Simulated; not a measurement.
# H4O10, a composed functional: a self-consistent calculation at fixed positions

Program: an electronic-structure code (development build), plane waves with its own PAW datasets. The cell is a known structure type with other elements put in, then strained and with its atoms displaced. It was generated, and needn't be a real material.

## Input

Lengths are in Å, energies in eV and positions fractional. Keys for the starting density, mixing and convergence are left out.

```yaml
crystal:
  lattice:
    - [0.027272, 4.24595, 0.002449]
    - [5.270292, -2.087056, 0.008199]
    - [1.11784, 0.004949, -4.825512]
  atoms:
    - { symbol: H, position: [0.383948, 0.276303, 0.730784] }
    - { symbol: H, position: [0.104182, 0.720929, 0.763712] }
    - { symbol: H, position: [0.606733, 0.720252, 0.266099] }
    - { symbol: H, position: [0.88464, 0.280616, 0.249395] }
    - { symbol: O, position: [0.089236, 0.005022, 0.752087] }
    - { symbol: O, position: [0.895187, 0.002459, 0.252173] }
    - { symbol: O, position: [0.428397, 0.76577, 0.00193] }
    - { symbol: O, position: [0.657531, 0.219739, 0.488645] }
    - { symbol: O, position: [0.564034, 0.226517, 0.981088] }
    - { symbol: O, position: [0.326689, 0.769593, 0.514527] }
    - { symbol: O, position: [0.711246, 0.593154, 0.639081] }
    - { symbol: O, position: [0.135353, 0.407853, 0.850214] }
    - { symbol: O, position: [0.277512, 0.402358, 0.352448] }
    - { symbol: O, position: [0.861444, 0.604019, 0.140547] }
kpoints:
  mp_grid: { grid: [5, 4, 4], shift: [0.0, 0.0, 0.5] }
magnetization:
  spin_polarized: false
scf:
  occupations: { method: fermi_dirac, width: 0.0377 }
  lower_state_search: "off"
hamiltonian:
  pseudopotentials: { kind: paw }
  xc: { exchange: rpw86, correlation: lyp }
basis:
  ecutwfc: 420
```

## Result

- Free energy: -5754.7643 eV per cell, -411.0546 eV per atom (its zero depends on the PAW datasets)
- Energy extrapolated to zero smearing: -5754.7258 eV per cell
- Valence electrons: 64
- k-points at the start of the run: 40
- Spin: not polarised

Electrons near each atom are the smooth valence density's integral over a sphere (radii in Å: H 0.66, O 0.95). The spheres may overlap, only waves up to 11 Å⁻¹ are summed, and the values aren't ionic charges.

| Atom | Electrons |
|---|---|
| H 1 | 0.46 |
| H 2 | 0.45 |
| H 3 | 0.44 |
| H 4 | 0.47 |
| O 5 | 5.20 |
| O 6 | 5.20 |
| O 7 | 5.18 |
| O 8 | 5.20 |
| O 9 | 5.18 |
| O 10 | 5.19 |
| O 11 | 5.18 |
| O 12 | 5.18 |
| O 13 | 5.18 |
| O 14 | 5.18 |

Long-wave Fourier components of the smooth valence density, as its integral over the cell times exp(-iG·r), in electrons:

| h k l | d, Å | Re | Im |
|---|---|---|---|
| 0 1 0 | 5.149 | -4.29 | 0.03 |
| 0 0 1 | 4.827 | -0.20 | 0.66 |
| 0 1 1 | 3.997 | -0.11 | 0.21 |
| 1 0 0 | 3.943 | -1.44 | -0.05 |
| 1 -1 0 | 3.907 | 0.01 | 0.50 |
| 1 0 1 | 3.189 | 6.38 | -0.24 |
| 0 1 -1 | 3.184 | -0.20 | 0.43 |
| 1 -1 -1 | 3.173 | -5.20 | 0.17 |
| 1 0 -1 | 2.935 | -3.78 | 0.20 |
| 1 -1 1 | 2.917 | 3.15 | -0.36 |
| 1 1 0 | 2.687 | 4.14 | 0.83 |
| 1 -2 0 | 2.652 | 2.64 | 0.05 |
| 0 2 0 | 2.575 | -3.16 | -1.31 |
| 1 1 1 | 2.544 | 0.76 | 0.35 |

This state isn't known to be the ground state.
